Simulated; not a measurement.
# O2S6Na6P2, LDA: a self-consistent calculation at fixed positions

Program: an electronic-structure code (development build), plane waves with its own PAW datasets. The cell is a slab in vacuum. It was generated, and needn't be a real material.

## Input

Lengths are in Å, energies in eV and positions fractional. Keys for the starting density, mixing and convergence are left out.

```yaml
crystal:
  lattice:
    - [7.38388, 0.0, 0.0]
    - [-0.001946, 5.862027, 0.0]
    - [0.0, 0.0, 25.05991977]
  atoms:
    - { symbol: O, position: [0.09045, 0.38812, 0.51393282] }
    - { symbol: O, position: [0.61284, 0.891243, 0.62832575] }
    - { symbol: S, position: [0.31326, 0.719942, 0.46226557] }
    - { symbol: S, position: [0.598036, 0.219728, 0.39303502] }
    - { symbol: Na, position: [0.058002, 0.743913, 0.37227241] }
    - { symbol: Na, position: [0.850308, 0.251598, 0.48122498] }
    - { symbol: Na, position: [0.554757, 0.751104, 0.54578987] }
    - { symbol: Na, position: [0.147773, 0.246738, 0.59673874] }
    - { symbol: S, position: [0.881094, 0.769558, 0.48060126] }
    - { symbol: S, position: [0.027265, 0.278617, 0.37125844] }
    - { symbol: S, position: [0.159146, 0.773158, 0.58482719] }
    - { symbol: S, position: [0.560227, 0.280926, 0.5610459] }
    - { symbol: P, position: [0.099088, 0.64749, 0.51012897] }
    - { symbol: P, position: [0.618415, 0.145165, 0.62874156] }
    - { symbol: Na, position: [0.617281, 0.716853, 0.38746108] }
    - { symbol: Na, position: [0.292137, 0.202159, 0.46468493] }
kpoints:
  mp_grid: { grid: [3, 3, 1], shift: [0.5, 0.0, 0.0] }
magnetization:
  spin_polarized: false
scf:
  occupations: { method: fermi_dirac }
hamiltonian:
  pseudopotentials: { kind: paw }
  xc: lda
basis:
  ecutwfc: 420
```

## Result

- Free energy: -16586.9473 eV per cell, -1036.6842 eV per atom (its zero depends on the PAW datasets)
- Energy extrapolated to zero smearing: -16586.8623 eV per cell
- Valence electrons: 112
- k-points at the start of the run: 5
- Spin: not polarised

Electrons near each atom are the smooth valence density's integral over a sphere (radii in Å: O 0.95, S 1.32, Na 1.40, P 1.39). The spheres may overlap, only waves up to 11 Å⁻¹ are summed, and the values aren't ionic charges.

| Atom | Electrons |
|---|---|
| O 1 | 5.90 |
| O 2 | 5.80 |
| S 3 | 5.48 |
| S 4 | 4.98 |
| Na 5 | 8.21 |
| Na 6 | 8.41 |
| Na 7 | 8.34 |
| Na 8 | 8.24 |
| S 9 | 5.61 |
| S 10 | 4.96 |
| S 11 | 5.39 |
| S 12 | 5.55 |
| P 13 | 6.98 |
| P 14 | 6.23 |
| Na 15 | 8.18 |
| Na 16 | 8.33 |

Long-wave Fourier components of the smooth valence density, as the integral over the cell of the density times exp(-iG·r), in electrons:

| h k l | d, Å | Re | Im |
|---|---|---|---|
| 0 0 1 | 25.060 | -95.9 | -3.75 |
| 0 0 2 | 12.530 | 56.5 | 4.37 |
| 0 0 3 | 8.353 | -14.4 | -1.10 |
| 1 0 0 | 7.384 | 2.89 | -3.00 |
| 1 0 1 | 7.083 | -1.86 | -3.24 |
| 1 0 -1 | 7.083 | -4.22 | 11.4 |
| 1 0 2 | 6.362 | 0.84 | 3.13 |
| 1 0 -2 | 6.362 | 6.45 | -15.5 |
| 0 0 4 | 6.265 | -11.4 | -3.82 |
| 0 1 0 | 5.862 | 0.11 | 0.01 |
| 0 1 1 | 5.708 | 5.60 | 6.26 |
| 0 1 -1 | 5.708 | -2.78 | -4.29 |
| 1 0 3 | 5.532 | -0.88 | 1.84 |
| 1 0 -3 | 5.532 | -9.15 | 12.3 |

This state isn't known to be the ground state.
